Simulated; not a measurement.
# LiGaHSi, a composed functional: a self-consistent calculation at fixed positions

Program: an electronic-structure code (development build), plane waves with its own PAW datasets. The cell is a known structure type with other elements put in, at an estimated volume. It was generated, and needn't be a real material.

## Input

Lengths are in Å, energies in eV and positions fractional. Keys for the starting density, mixing and convergence are left out.

```yaml
crystal:
  lattice:
    - [1.859749, 3.221178, 0.0]
    - [-1.859749, 3.221178, 0.0]
    - [0.0, 0.0, 4.442775]
  atoms:
    - { symbol: Li, position: [0.0, 0.0, 0.0] }
    - { symbol: Ga, position: [0.6667, 0.6666, 0.5494] }
    - { symbol: H, position: [0.6667, 0.6666, 0.9031] }
    - { symbol: Si, position: [0.3333, 0.3334, 0.4444] }
kpoints:
  mp_grid: { grid: [3, 3, 2], shift: [0, 0, 0] }
magnetization:
  spin_polarized: false
scf:
  occupations: { method: methfessel_paxton, width: 0.2212 }
hamiltonian:
  pseudopotentials: { kind: paw }
  xc: { preset: r2scan0, exx: 0.289 }
basis:
  ecutwfc: 500
```

## Result

The hybrid ran on the mesh above. Its free energy and density were then corrected to a 6×6×4 mesh, by adding the change that an r2SCAN run showed between the two meshes.

- Free energy: -4647.5071 eV per cell, -1161.8768 eV per atom (its zero depends on the PAW datasets)
- Valence electrons: 21
- k-points at the start of the run: 8
- Spin: not polarised

Electrons near each atom are the smooth valence density's integral over a sphere (radii in Å: Li 1.40, Ga 1.40, H 0.66, Si 1.40). The spheres may overlap, only waves up to 11 Å⁻¹ are summed, and the values aren't ionic charges.

| Atom | Electrons |
|---|---|
| Li 1 | 2.54 |
| Ga 2 | 12.90 |
| H 3 | 0.69 |
| Si 4 | 3.70 |

Long-wave Fourier components of the smooth valence density, as its integral over the cell times exp(-iG·r), in electrons:

| h k l | d, Å | Re | Im |
|---|---|---|---|
| 0 0 1 | 4.443 | -9.54 | 2.99 |
| 0 1 0 | 3.221 | -3.95 | 7.73 |
| 1 0 0 | 3.221 | -3.88 | 7.71 |
| 1 1 0 | 3.221 | -3.88 | -7.71 |
| 0 1 1 | 2.608 | 3.01 | -7.30 |
| 0 1 -1 | 2.608 | 8.41 | -4.57 |
| 1 0 1 | 2.608 | 3.03 | -7.31 |
| 1 0 -1 | 2.608 | 8.44 | -4.58 |
| 1 1 1 | 2.608 | 8.44 | 4.58 |
| 1 1 -1 | 2.608 | 3.03 | 7.31 |
| 0 0 2 | 2.221 | 8.23 | -3.66 |
| 1 -1 0 | 1.860 | 8.15 | 0.00 |
| 1 2 0 | 1.860 | 8.15 | 0.00 |
| 2 1 0 | 1.860 | 8.14 | 0.00 |

This state isn't known to be the ground state.
